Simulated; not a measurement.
# S6Ga2Ag2, a composed functional: a self-consistent calculation at fixed positions

Program: an electronic-structure code (development build), plane waves with its own PAW datasets. The cell is a known structure type with other elements put in, at an estimated volume. It was generated, and needn't be a real material.

## Input

Lengths are in Å, energies in eV and positions fractional. Keys for the starting density, mixing and convergence are left out.

```yaml
crystal:
  lattice:
    - [5.659427, 3.532977, 0.0]
    - [5.659427, -3.532977, 0.0]
    - [1.585013, -3.532977, -5.43928]
  atoms:
    - { symbol: S, position: [0.1818, 0.1349, 0.0469] }
    - { symbol: S, position: [0.8182, 0.8651, 0.9531] }
    - { symbol: Ga, position: [0.3455, 0.937, 0.4085] }
    - { symbol: Ga, position: [0.6545, 0.063, 0.5915] }
    - { symbol: S, position: [0.279, 0.221, 0.5] }
    - { symbol: S, position: [0.721, 0.779, 0.5] }
    - { symbol: S, position: [0.2905, 0.6485, 0.642] }
    - { symbol: S, position: [0.7095, 0.3515, 0.358] }
    - { symbol: Ag, position: [0.2715, 0.7285, 0.0] }
    - { symbol: Ag, position: [0.7285, 0.2715, 0.0] }
kpoints:
  mp_grid: { grid: [3, 4, 4], shift: [0.0, 0.5, 0.0] }
magnetization:
  spin_polarized: false
scf:
  occupations: { method: fermi_dirac }
  lower_state_search: "off"
hamiltonian:
  pseudopotentials: { kind: paw }
  xc: { exchange: pbe, correlation: lda }
basis:
  ecutwfc: 420
```

## Result

- Free energy: -28433.2334 eV per cell, -2843.3233 eV per atom (its zero depends on the PAW datasets)
- Energy extrapolated to zero smearing: -28433.0723 eV per cell
- Valence electrons: 100
- k-points at the start of the run: 24
- Spin: not polarised

Electrons near each atom are the smooth valence density's integral over a sphere (radii in Å: S 1.32, Ga 1.40, Ag 1.40). The spheres may overlap, only waves up to 11 Å⁻¹ are summed, and the values aren't ionic charges.

| Atom | Electrons |
|---|---|
| S 1 | 5.42 |
| S 2 | 5.42 |
| Ga 3 | 13.36 |
| Ga 4 | 13.36 |
| S 5 | 5.47 |
| S 6 | 5.47 |
| S 7 | 5.42 |
| S 8 | 5.42 |
| Ag 9 | 17.88 |
| Ag 10 | 17.88 |

Long-wave Fourier components of the smooth valence density, as its integral over the cell times exp(-iG·r), in electrons:

| h k l | d, Å | Re | Im |
|---|---|---|---|
| 0 1 1 | 5.572 | -17.5 | 0.00 |
| 1 0 0 | 5.572 | -17.5 | 0.00 |
| 0 0 1 | 5.439 | 7.69 | 0.00 |
| 1 1 0 | 5.433 | 23.8 | 0.00 |
| 0 1 0 | 4.898 | 18.2 | 0.00 |
| 1 0 -1 | 4.898 | 18.2 | 0.00 |
| 1 1 1 | 4.530 | 19.0 | 0.00 |
| 1 -1 -1 | 3.533 | -0.24 | 0.00 |
| 1 1 -1 | 3.398 | 44.7 | 0.00 |
| 0 1 2 | 3.327 | 4.48 | 0.00 |
| 1 0 1 | 3.327 | 4.48 | 0.00 |
| 1 2 1 | 3.324 | -21.2 | 0.00 |
| 2 1 0 | 3.324 | -21.2 | 0.00 |
| 1 -1 0 | 2.963 | -32.8 | 0.00 |

This state isn't known to be the ground state.
